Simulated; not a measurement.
# HfGa3, r2SCAN with spin-orbit coupling: a self-consistent calculation at fixed positions

Program: an electronic-structure code (development build), plane waves with its own PAW datasets. The cell is a known structure type with other elements put in, at an estimated volume. It was generated, and needn't be a real material.

## Input

Lengths are in Å, energies in eV and positions fractional. Keys for the starting density, mixing and convergence are left out.

```yaml
crystal:
  lattice:
    - [0.0, 3.84234, 0.0]
    - [3.84234, 0.0, 0.0]
    - [1.92117, 1.92117, -4.447869]
  atoms:
    - { symbol: Hf, position: [0.0, 0.0, 0.0] }
    - { symbol: Ga, position: [0.5, 0.5, 0.0] }
    - { symbol: Ga, position: [0.25, 0.75, 0.5] }
    - { symbol: Ga, position: [0.75, 0.25, 0.5] }
kpoints:
  mp_grid: { grid: [5, 5, 4], shift: [0.5, 0.5, 0.5] }
magnetization:
  noncollinear: true
  spin_orbit: true
scf:
  occupations: { method: fermi_dirac }
hamiltonian:
  pseudopotentials: { kind: paw_fr }
  xc: r2scan
basis:
  ecutwfc: 500
```

## Result

- Free energy: -27072.5198 eV per cell, -6768.1299 eV per atom (its zero depends on the PAW datasets)
- Energy extrapolated to zero smearing: -27072.4978 eV per cell
- Valence electrons: 65
- k-points at the start of the run: 30
- Spin: spinor wavefunctions, with every site's spin moment under 0.01 μB

Electrons near each atom are the smooth valence density's integral over a sphere (radii in Å: Hf 1.40, Ga 1.40). The spheres may overlap, only waves up to 11 Å⁻¹ are summed, and the values aren't ionic charges.

| Atom | Electrons |
|---|---|
| Hf 1 | 24.11 |
| Ga 2 | 12.28 |
| Ga 3 | 12.20 |
| Ga 4 | 12.20 |

Long-wave Fourier components of the smooth valence density, as its integral over the cell times exp(-iG·r), in electrons:

| h k l | d, Å | Re | Im |
|---|---|---|---|
| 0 0 1 | 4.448 | 10.4 | 0.00 |
| 0 1 0 | 3.527 | 9.30 | 0.00 |
| 0 1 1 | 3.527 | 9.30 | 0.00 |
| 1 0 0 | 3.527 | 9.30 | 0.00 |
| 1 0 1 | 3.527 | 9.30 | 0.00 |
| 1 1 1 | 2.717 | 7.56 | 0.00 |
| 1 -1 0 | 2.717 | 7.57 | 0.00 |
| 0 1 2 | 2.348 | 6.44 | 0.00 |
| 0 1 -1 | 2.348 | 6.44 | 0.00 |
| 1 0 2 | 2.348 | 6.44 | 0.00 |
| 1 0 -1 | 2.348 | 6.44 | 0.00 |
| 1 1 0 | 2.319 | 37.3 | 0.00 |
| 1 1 2 | 2.319 | 37.3 | 0.00 |
| 1 -1 1 | 2.319 | 37.3 | 0.00 |

This state isn't known to be the ground state.
